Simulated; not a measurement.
# Bi2O4IC, r2SCAN: a self-consistent calculation at fixed positions

Program: an electronic-structure code (development build), plane waves with its own PAW datasets. The cell is a crystal's, with a point defect. It was generated, and needn't be a real material.

## Input

Lengths are in Å, energies in eV and positions fractional. Keys for the starting density, mixing and convergence are left out.

```yaml
crystal:
  lattice:
    - [3.75918, -0.005359, 0.047859]
    - [-0.005359, 3.798925, 0.012825]
    - [0.116611, 0.031249, 9.300742]
  atoms:
    - { symbol: Bi, position: [0.439782, 0.502989, 0.739551] }
    - { symbol: Bi, position: [0.440632, 0.516936, 0.272003] }
    - { symbol: O, position: [0.443139, 0.107934, 0.86694] }
    - { symbol: O, position: [0.990659, 0.547933, 0.848864] }
    - { symbol: O, position: [0.454222, 0.011133, 0.127987] }
    - { symbol: O, position: [0.023652, 0.511129, 0.145443] }
    - { symbol: I, position: [0.053775, 0.985239, 0.4763] }
    - { symbol: C, position: [0.019113, 0.993959, 0.999516] }
kpoints:
  mp_grid: { grid: [5, 5, 2], shift: [0.0, 0.0, 0.5] }
magnetization:
  spin_polarized: false
scf:
  occupations: { method: cold, width: 0.0304 }
  lower_state_search: "off"
hamiltonian:
  pseudopotentials: { kind: paw }
  xc: r2scan
basis:
  ecutwfc: 500
```

## Result

- Free energy: -34862.3271 eV per cell, -4357.7909 eV per atom (its zero depends on the PAW datasets)
- Energy extrapolated to zero smearing: -34862.3267 eV per cell
- Valence electrons: 75
- k-points at the start of the run: 25
- Spin: not polarised

Electrons near each atom are the smooth valence density's integral over a sphere (radii in Å: Bi 1.40, O 0.95, I 1.40, C 1.06). The spheres may overlap, only waves up to 11 Å⁻¹ are summed, and the values aren't ionic charges.

| Atom | Electrons |
|---|---|
| Bi 1 | 13.17 |
| Bi 2 | 12.87 |
| O 3 | 5.66 |
| O 4 | 5.65 |
| O 5 | 5.49 |
| O 6 | 5.60 |
| I 7 | 15.20 |
| C 8 | 2.76 |

Long-wave Fourier components of the smooth valence density, as its integral over the cell times exp(-iG·r), in electrons:

| h k l | d, Å | Re | Im |
|---|---|---|---|
| 0 0 1 | 9.298 | 0.16 | -2.00 |
| 0 0 2 | 4.649 | -9.47 | 5.38 |
| 0 1 0 | 3.799 | -5.60 | 0.77 |
| 1 0 0 | 3.758 | -3.52 | -14.7 |
| 0 1 1 | 3.525 | -4.76 | -4.82 |
| 1 0 1 | 3.515 | -8.03 | 0.35 |
| 0 1 -1 | 3.508 | -8.74 | -0.01 |
| 1 0 -1 | 3.454 | -5.91 | 3.39 |
| 0 0 3 | 3.099 | -18.0 | -5.82 |
| 1 0 2 | 2.959 | 23.8 | 4.30 |
| 0 1 2 | 2.951 | 29.5 | 0.95 |
| 0 1 -2 | 2.932 | 27.1 | -1.46 |
| 1 0 -2 | 2.887 | 21.7 | 0.56 |
| 1 -1 0 | 2.676 | 8.59 | -4.31 |

This state isn't known to be the ground state.
